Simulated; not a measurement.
# Si4Zr2, RPBE: a self-consistent calculation at fixed positions

Program: an electronic-structure code (development build), plane waves with its own PAW datasets. The cell is strained, with displaced atoms. It was generated, and needn't be a real material.

## Input

Lengths are in Å, energies in eV and positions fractional. Keys for the starting density, mixing and convergence are left out.

```yaml
crystal:
  lattice:
    - [3.701551, 0.03467, -0.05246]
    - [1.781852, -7.080126, 0.127858]
    - [0.051979, 0.076798, -3.5506]
  atoms:
    - { symbol: Si, position: [0.412096, 0.095702, 0.763631] }
    - { symbol: Si, position: [0.5778, 0.913393, 0.266576] }
    - { symbol: Zr, position: [0.149421, 0.81604, 0.834236] }
    - { symbol: Zr, position: [0.816881, 0.220066, 0.220825] }
    - { symbol: Si, position: [0.696771, 0.479279, 0.801448] }
    - { symbol: Si, position: [0.251025, 0.465137, 0.304876] }
kpoints:
  mp_grid: { grid: [5, 3, 5], shift: [0.5, 0.5, 0.0] }
magnetization:
  spin_polarized: false
scf:
  occupations: { method: fermi_dirac }
  lower_state_search: "off"
hamiltonian:
  pseudopotentials: { kind: paw }
  xc: rpbe
basis:
  ecutwfc: 420
```

## Result

- Free energy: -10937.3462 eV per cell, -1822.8910 eV per atom (its zero depends on the PAW datasets)
- Energy extrapolated to zero smearing: -10937.3206 eV per cell
- Valence electrons: 40
- k-points at the start of the run: 38
- Spin: not polarised

Electrons near each atom are the smooth valence density's integral over a sphere (radii in Å: Si 1.40, Zr 1.40). The spheres may overlap, only waves up to 11 Å⁻¹ are summed, and the values aren't ionic charges.

| Atom | Electrons |
|---|---|
| Si 1 | 4.12 |
| Si 2 | 4.12 |
| Zr 3 | 10.40 |
| Zr 4 | 10.71 |
| Si 5 | 3.66 |
| Si 6 | 3.64 |

Long-wave Fourier components of the smooth valence density, as its integral over the cell times exp(-iG·r), in electrons:

| h k l | d, Å | Re | Im |
|---|---|---|---|
| 0 1 0 | 7.092 | 5.23 | -1.98 |
| 1 0 0 | 3.596 | 3.61 | 0.66 |
| 1 1 0 | 3.564 | 11.1 | -0.03 |
| 0 0 1 | 3.547 | 4.92 | -0.94 |
| 0 2 0 | 3.546 | -7.11 | 3.71 |
| 0 1 -1 | 3.228 | 11.6 | 0.69 |
| 0 1 1 | 3.119 | -8.21 | 2.63 |
| 1 -1 0 | 2.940 | -8.35 | -1.83 |
| 1 2 0 | 2.888 | -0.84 | -0.24 |
| 1 0 1 | 2.575 | 9.10 | -0.47 |
| 0 2 -1 | 2.563 | 1.08 | -0.23 |
| 1 1 1 | 2.535 | 2.39 | -0.29 |
| 1 1 -1 | 2.494 | 4.22 | 0.21 |
| 1 0 -1 | 2.478 | -5.31 | -1.16 |

This state isn't known to be the ground state.
